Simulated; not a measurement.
# As4Nd2Ni4, a composed functional: a self-consistent calculation at fixed positions

Program: an electronic-structure code (development build), plane waves with its own PAW datasets. The cell is disordered. It was generated, and needn't be a real material.

## Input

Lengths are in Å, energies in eV and positions fractional. Keys for the starting density, mixing and convergence are left out.

```yaml
crystal:
  lattice:
    - [6.127222, 1.119637, 0.285813]
    - [1.154997, 5.742156, -0.250563]
    - [-0.281344, 0.95487, 5.139425]
  atoms:
    - { symbol: As, position: [0.976527, 0.123643, 0.275222] }
    - { symbol: As, position: [0.243462, 0.834468, 0.052115] }
    - { symbol: As, position: [0.367417, 0.817468, 0.625283] }
    - { symbol: As, position: [0.013016, 0.173833, 0.70379] }
    - { symbol: Nd, position: [0.471382, 0.324479, 0.017405] }
    - { symbol: Nd, position: [0.036521, 0.630599, 0.468423] }
    - { symbol: Ni, position: [0.860378, 0.89596, 0.935312] }
    - { symbol: Ni, position: [0.6337, 0.688092, 0.17554] }
    - { symbol: Ni, position: [0.645773, 0.230173, 0.526579] }
    - { symbol: Ni, position: [0.988074, 0.457977, 0.991945] }
kpoints:
  mp_grid: { grid: [3, 4, 4], shift: [0.5, 0.5, 0.0] }
magnetization:
  spin_polarized: false
scf:
  occupations: { method: cold, width: 0.0837 }
  lower_state_search: "off"
hamiltonian:
  pseudopotentials: { kind: paw }
  xc: { exchange: pbe, correlation: lyp }
basis:
  ecutwfc: 420
```

## Result

- Free energy: -57428.4338 eV per cell, -5742.8434 eV per atom (its zero depends on the PAW datasets)
- Energy extrapolated to zero smearing: -57428.4225 eV per cell
- Valence electrons: 160
- k-points at the start of the run: 24
- Spin: not polarised

Electrons near each atom are the smooth valence density's integral over a sphere (radii in Å: As 1.40, Nd 1.40, Ni 1.38). The spheres may overlap, only waves up to 11 Å⁻¹ are summed, and the values aren't ionic charges.

| Atom | Electrons |
|---|---|
| As 1 | 14.63 |
| As 2 | 14.66 |
| As 3 | 14.16 |
| As 4 | 14.60 |
| Nd 5 | 11.63 |
| Nd 6 | 11.70 |
| Ni 7 | 17.91 |
| Ni 8 | 17.65 |
| Ni 9 | 17.63 |
| Ni 10 | 17.95 |

Long-wave Fourier components of the smooth valence density, as its integral over the cell times exp(-iG·r), in electrons:

| h k l | d, Å | Re | Im |
|---|---|---|---|
| 1 0 0 | 5.797 | 23.8 | 12.9 |
| 0 1 0 | 5.409 | 8.01 | 5.38 |
| 0 0 1 | 5.192 | 20.0 | -3.18 |
| 1 1 0 | 4.969 | 19.2 | -10.5 |
| 0 1 1 | 4.006 | 2.78 | 27.6 |
| 1 0 -1 | 3.913 | 4.91 | -4.77 |
| 1 0 1 | 3.824 | 20.6 | 5.92 |
| 1 1 1 | 3.775 | -25.0 | 2.25 |
| 0 1 -1 | 3.530 | -15.9 | 9.06 |
| 1 1 -1 | 3.430 | -8.90 | -3.15 |
| 1 -1 0 | 3.383 | -7.89 | 8.61 |
| 2 1 0 | 3.067 | -27.9 | -11.2 |
| 1 -1 -1 | 2.962 | 23.2 | 14.7 |
| 2 0 0 | 2.899 | 25.8 | -1.54 |

This state isn't known to be the ground state.
